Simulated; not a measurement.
# Cs2InNaF6, a composed functional: a self-consistent calculation at fixed positions

Program: an electronic-structure code (development build), plane waves with its own PAW datasets. The cell is strained, with displaced atoms. It was generated, and needn't be a real material.

## Input

Lengths are in Å, energies in eV and positions fractional. Keys for the starting density, mixing and convergence are left out.

```yaml
crystal:
  lattice:
    - [0.00173, 4.402473, 4.386026]
    - [4.403454, -0.00334, 4.391096]
    - [4.408032, 4.412121, -0.007918]
  atoms:
    - { symbol: Cs, position: [0.214267, 0.241234, 0.26876] }
    - { symbol: Cs, position: [0.744717, 0.790083, 0.749558] }
    - { symbol: In, position: [0.976056, 0.037997, 0.989686] }
    - { symbol: Na, position: [0.480935, 0.523382, 0.485572] }
    - { symbol: F, position: [0.759406, 0.243877, 0.226125] }
    - { symbol: F, position: [0.213226, 0.735289, 0.248137] }
    - { symbol: F, position: [0.22869, 0.766975, 0.779964] }
    - { symbol: F, position: [0.755411, 0.259992, 0.794982] }
    - { symbol: F, position: [0.248844, 0.231365, 0.761879] }
    - { symbol: F, position: [0.745499, 0.774963, 0.255193] }
kpoints:
  mp_grid: { grid: [2, 2, 2], shift: [0, 0, 0] }
magnetization:
  spin_polarized: false
scf:
  occupations: { method: gaussian, width: 0.2835 }
hamiltonian:
  pseudopotentials: { kind: paw }
  xc:
    exchange: pbe
    correlation: pbe
    exx: { coeff: 0.212, omega: 0.339 }
basis:
  ecutwfc: 420
```

## Result

The hybrid ran on the mesh above. Its free energy and density were then corrected to a 4×4×4 mesh, by adding the change that a PBE run showed between the two meshes.

- Free energy: -23296.2665 eV per cell, -2329.6266 eV per atom (its zero depends on the PAW datasets)
- Valence electrons: 82
- k-points at the start of the run: 8
- Spin: not polarised

Electrons near each atom are the smooth valence density's integral over a sphere (radii in Å: Cs 1.40, In 1.40, Na 1.40, F 0.96). The spheres may overlap, only waves up to 11 Å⁻¹ are summed, and the values aren't ionic charges.

| Atom | Electrons |
|---|---|
| Cs 1 | 6.72 |
| Cs 2 | 6.72 |
| In 3 | 12.04 |
| Na 4 | 8.35 |
| F 5 | 6.79 |
| F 6 | 6.73 |
| F 7 | 6.74 |
| F 8 | 6.83 |
| F 9 | 6.76 |
| F 10 | 6.74 |

Long-wave Fourier components of the smooth valence density, as its integral over the cell times exp(-iG·r), in electrons:

| h k l | d, Å | Re | Im |
|---|---|---|---|
| 0 0 1 | 5.092 | 6.06 | -0.38 |
| 0 1 0 | 5.085 | 5.67 | -1.38 |
| 1 1 1 | 5.079 | 8.06 | -0.88 |
| 1 0 0 | 5.077 | 6.27 | 0.88 |
| 1 0 1 | 4.409 | 19.6 | 3.09 |
| 0 1 1 | 4.405 | 19.3 | -2.23 |
| 1 1 0 | 4.393 | 19.4 | 0.15 |
| 1 1 2 | 3.118 | 11.5 | 1.52 |
| 0 1 -1 | 3.116 | 9.15 | -6.41 |
| 1 -1 0 | 3.114 | 8.74 | 4.86 |
| 1 0 -1 | 3.111 | 9.48 | 3.24 |
| 1 2 1 | 3.109 | 8.44 | -2.00 |
| 2 1 1 | 3.107 | 10.5 | 2.75 |
| 1 0 2 | 2.661 | -0.64 | 0.68 |

This state isn't known to be the ground state.
